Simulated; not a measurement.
# CdZn, a composed functional: a self-consistent calculation at fixed positions

Program: an electronic-structure code (development build), plane waves with its own PAW datasets. The cell is a known structure type with other elements put in, then strained and with its atoms displaced. It was generated, and needn't be a real material.

## Input

Lengths are in Å, energies in eV and positions fractional. Keys for the starting density, mixing and convergence are left out.

```yaml
crystal:
  lattice:
    - [3.29855, 0.059103, -0.034756]
    - [0.059103, 3.369986, 0.122643]
    - [-0.034756, 0.122643, 3.417959]
  atoms:
    - { symbol: Cd, position: [0.108176, 0.010984, 0.055947] }
    - { symbol: Zn, position: [0.524315, 0.510204, 0.525547] }
kpoints:
  mp_grid: { grid: [6, 5, 5], shift: [0.0, 0.5, 0.5] }
magnetization:
  spin_polarized: false
scf:
  occupations: { method: fermi_dirac, width: 0.0153 }
  lower_state_search: "off"
hamiltonian:
  pseudopotentials: { kind: paw }
  xc: { exchange: { rpbe: 0.36, rpw86: 0.64 }, correlation: lyp }
basis:
  ecutwfc: 420
```

## Result

- Free energy: -11623.9016 eV per cell, -5811.9508 eV per atom (its zero depends on the PAW datasets)
- Energy extrapolated to zero smearing: -11623.9012 eV per cell
- Valence electrons: 32
- k-points at the start of the run: 76
- Spin: not polarised

Electrons near each atom are the smooth valence density's integral over a sphere (radii in Å: Cd 1.40, Zn 1.40). The spheres may overlap, only waves up to 11 Å⁻¹ are summed, and the values aren't ionic charges.

| Atom | Electrons |
|---|---|
| Cd 1 | 18.81 |
| Zn 2 | 11.19 |

Long-wave Fourier components of the smooth valence density, as its integral over the cell times exp(-iG·r), in electrons:

| h k l | d, Å | Re | Im |
|---|---|---|---|
| 0 0 1 | 3.411 | 4.77 | -3.58 |
| 0 1 0 | 3.362 | 5.47 | -0.42 |
| 1 0 0 | 3.296 | 2.34 | -7.64 |
| 0 1 1 | 2.486 | 17.9 | -6.42 |
| 1 1 0 | 2.398 | 15.4 | -9.22 |
| 1 0 -1 | 2.397 | 17.9 | -3.56 |
| 1 0 1 | 2.344 | 12.5 | -11.6 |
| 1 -1 0 | 2.312 | 16.0 | -6.83 |
| 0 1 -1 | 2.312 | 17.5 | 3.70 |
| 1 1 1 | 1.995 | -1.75 | -5.86 |
| 1 -1 -1 | 1.975 | 2.48 | -2.79 |
| 1 1 -1 | 1.930 | 1.96 | -3.06 |
| 1 -1 1 | 1.858 | -1.00 | -5.41 |
| 0 0 2 | 1.705 | 10.9 | -6.50 |

This state isn't known to be the ground state.
